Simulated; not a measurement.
# Mg2CuCaPt2F8, a composed functional: a self-consistent calculation at fixed positions

Program: an electronic-structure code (development build), plane waves with its own PAW datasets. The cell is a stack of two films. It was generated, and needn't be a real material.

## Input

Lengths are in Å, energies in eV and positions fractional. Keys for the starting density, mixing and convergence are left out.

```yaml
crystal:
  lattice:
    - [5.192217, 0.016182, 0.028962]
    - [2.51719, -4.551499, 0.010548]
    - [0.0542, 0.007656, 9.700021]
  atoms:
    - { symbol: Mg, position: [0.645912, 0.181464, 0.232389] }
    - { symbol: Mg, position: [0.972394, 0.541256, 0.039475] }
    - { symbol: Cu, position: [0.982745, 0.525966, 0.331359] }
    - { symbol: Ca, position: [0.336145, 0.872038, 0.144653] }
    - { symbol: Pt, position: [0.360383, 0.054218, 0.750626] }
    - { symbol: Pt, position: [0.876181, 0.085745, 0.477947] }
    - { symbol: F, position: [0.538543, 0.217077, 0.900416] }
    - { symbol: F, position: [0.252748, 0.82973, 0.598336] }
    - { symbol: F, position: [0.733639, 0.882524, 0.619217] }
    - { symbol: F, position: [0.541951, 0.689403, 0.867906] }
    - { symbol: F, position: [0.096926, 0.671485, 0.894235] }
    - { symbol: F, position: [0.686291, 0.429823, 0.600584] }
    - { symbol: F, position: [0.236266, 0.34147, 0.604312] }
    - { symbol: F, position: [0.101573, 0.155989, 0.862085] }
kpoints:
  mp_grid: { grid: [4, 4, 2], shift: [0.0, 0.5, 0.0] }
magnetization:
  spin_polarized: false
scf:
  occupations: { method: fermi_dirac }
  lower_state_search: "off"
hamiltonian:
  pseudopotentials: { kind: paw }
  xc: { exchange: r2scan, correlation: pbesol }
basis:
  ecutwfc: 500
```

## Result

- Free energy: -43896.6601 eV per cell, -3135.4757 eV per atom (its zero depends on the PAW datasets)
- Energy extrapolated to zero smearing: -43896.5582 eV per cell
- Valence electrons: 141
- k-points at the start of the run: 16
- Spin: not polarised

Electrons near each atom are the smooth valence density's integral over a sphere (radii in Å: Mg 1.40, Cu 1.40, Ca 1.40, Pt 1.40, F 0.96). The spheres may overlap, only waves up to 11 Å⁻¹ are summed, and the values aren't ionic charges.

| Atom | Electrons |
|---|---|
| Mg 1 | 8.93 |
| Mg 2 | 9.25 |
| Cu 3 | 18.03 |
| Ca 4 | 8.33 |
| Pt 5 | 18.01 |
| Pt 6 | 16.80 |
| F 7 | 6.64 |
| F 8 | 6.66 |
| F 9 | 6.72 |
| F 10 | 6.70 |
| F 11 | 6.75 |
| F 12 | 6.66 |
| F 13 | 6.70 |
| F 14 | 7.12 |

Long-wave Fourier components of the smooth valence density, as its integral over the cell times exp(-iG·r), in electrons:

| h k l | d, Å | Re | Im |
|---|---|---|---|
| 0 0 1 | 9.700 | -11.6 | 15.2 |
| 0 0 2 | 4.850 | -3.99 | 6.09 |
| 0 1 0 | 4.559 | 7.04 | -7.44 |
| 1 0 0 | 4.551 | 12.6 | -1.78 |
| 1 1 0 | 4.472 | -15.9 | -1.55 |
| 1 0 1 | 4.137 | 5.66 | -34.9 |
| 0 1 -1 | 4.129 | -8.31 | -10.1 |
| 0 1 1 | 4.124 | -5.60 | 27.5 |
| 1 0 -1 | 4.104 | -29.7 | 6.98 |
| 1 1 1 | 4.075 | 0.70 | -5.53 |
| 1 1 -1 | 4.048 | -21.6 | -1.94 |
| 1 0 2 | 3.336 | 13.8 | 27.5 |
| 0 1 -2 | 3.324 | -9.87 | 13.9 |
| 0 1 2 | 3.319 | -0.63 | -6.61 |

This state isn't known to be the ground state.
